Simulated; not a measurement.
# Cu2, PBE: a self-consistent calculation at fixed positions

Program: an electronic-structure code (development build), plane waves with its own PAW datasets. The system is an isolated atom, molecule or cluster in a periodic box.

## Input

Lengths are in Å, energies in eV and positions fractional. Keys for the starting density, mixing and convergence are left out.

```yaml
crystal:
  lattice:
    - [6.792346, 0.0, 0.0]
    - [0.0, 9.983305, 0.0]
    - [0.0, 0.0, 6.388779]
  atoms:
    - { symbol: Cu, position: [0.50212, 0.431519, 0.375373] }
    - { symbol: Cu, position: [0.486371, 0.666935, 0.236572] }
kpoints:
  mp_grid: { grid: [1, 1, 1], shift: [0.0, 0.0, 0.0] }
magnetization:
  spin_polarized: false
scf:
  occupations: { method: fermi_dirac }
  lower_state_search: "off"
hamiltonian:
  pseudopotentials: { kind: paw }
  xc: pbe
basis:
  ecutwfc: 420
```

## Result

- Free energy: -13245.5016 eV per cell, -6622.7508 eV per atom (its zero depends on the PAW datasets)
- Energy extrapolated to zero smearing: -13245.4990 eV per cell
- Valence electrons: 38
- k-points at the start of the run: 1
- Spin: not polarised

Electrons near each atom are the smooth valence density's integral over a sphere (radii in Å: Cu 1.40). The spheres may overlap, only waves up to 11 Å⁻¹ are summed, and the values aren't ionic charges.

| Atom | Electrons |
|---|---|
| Cu 1 | 17.99 |
| Cu 2 | 17.99 |

Long-wave Fourier components of the smooth valence density, as its integral over the cell times exp(-iG·r), in electrons:

| h k l | d, Å | Re | Im |
|---|---|---|---|
| 0 1 0 | 9.983 | -26.1 | 8.35 |
| 1 0 0 | 6.792 | -35.6 | -1.29 |
| 0 0 1 | 6.389 | -11.1 | -30.2 |
| 1 1 0 | 5.616 | 25.9 | -7.26 |
| 1 -1 0 | 5.616 | 23.2 | 8.34 |
| 0 1 1 | 5.381 | 20.2 | 26.0 |
| 0 1 -1 | 5.381 | 0.57 | -13.6 |
| 0 2 0 | 4.992 | 2.84 | -2.02 |
| 1 0 1 | 4.654 | 9.21 | 28.2 |
| 1 0 -1 | 4.654 | 11.8 | -28.8 |
| 1 1 1 | 4.218 | -18.5 | -25.7 |
| 1 1 -1 | 4.218 | -1.12 | 14.2 |
| 1 -1 1 | 4.218 | -0.07 | -11.3 |
| 1 -1 -1 | 4.218 | -19.7 | 23.6 |

This state isn't known to be the ground state.
